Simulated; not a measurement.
# RuBr2, HSE06: a self-consistent calculation at fixed positions

Program: an electronic-structure code (development build), plane waves with its own PAW datasets. The cell is a known structure type with other elements put in, at an estimated volume. It was generated, and needn't be a real material.

## Input

Lengths are in Å, energies in eV and positions fractional. Keys for the starting density, mixing and convergence are left out.

```yaml
crystal:
  lattice:
    - [3.974284, 0.0, 0.0]
    - [-1.987142, 3.441832, 0.0]
    - [0.0, -2.294551, 6.329788]
  atoms:
    - { symbol: Ru, position: [0.0, 0.0, 0.0] }
    - { symbol: Br, position: [0.25, 0.5, 0.75] }
    - { symbol: Br, position: [0.75, 0.5, 0.25] }
kpoints:
  mp_grid: { grid: [3, 4, 2], shift: [0, 0, 0] }
magnetization:
  spin_polarized: false
scf:
  occupations: { method: fermi_dirac }
hamiltonian:
  pseudopotentials: { kind: paw }
  xc: hse06
basis:
  ecutwfc: 420
```

## Result

The hybrid ran on the mesh above. Its free energy and density were then corrected to a 5×6×3 mesh, by adding the change that a PBE run showed between the two meshes.

- Free energy: -11450.5507 eV per cell, -3816.8502 eV per atom (its zero depends on the PAW datasets)
- Valence electrons: 30
- k-points at the start of the run: 14
- Spin: not polarised

Electrons near each atom are the smooth valence density's integral over a sphere (radii in Å: Ru 1.40, Br 1.40). The spheres may overlap, only waves up to 11 Å⁻¹ are summed, and the values aren't ionic charges.

| Atom | Electrons |
|---|---|
| Ru 1 | 14.55 |
| Br 2 | 6.02 |
| Br 3 | 6.02 |

Long-wave Fourier components of the smooth valence density, as its integral over the cell times exp(-iG·r), in electrons:

| h k l | d, Å | Re | Im |
|---|---|---|---|
| 0 0 1 | 6.330 | 14.0 | 0.00 |
| 0 1 -1 | 3.387 | 10.6 | 0.00 |
| 1 0 0 | 3.387 | 10.6 | 0.00 |
| 1 -1 0 | 3.387 | 10.6 | 0.00 |
| 0 1 0 | 3.236 | 3.80 | 0.00 |
| 1 0 -1 | 3.236 | 3.79 | 0.00 |
| 1 -1 1 | 3.236 | 3.79 | 0.00 |
| 0 0 2 | 3.165 | 3.89 | 0.00 |
| 0 1 -2 | 2.787 | 13.7 | 0.00 |
| 1 0 1 | 2.787 | 13.7 | 0.00 |
| 1 -1 -1 | 2.787 | 13.7 | 0.00 |
| 0 1 1 | 2.550 | 8.13 | 0.00 |
| 1 0 -2 | 2.550 | 8.12 | 0.00 |
| 1 -1 2 | 2.550 | 8.13 | 0.00 |

This state isn't known to be the ground state.
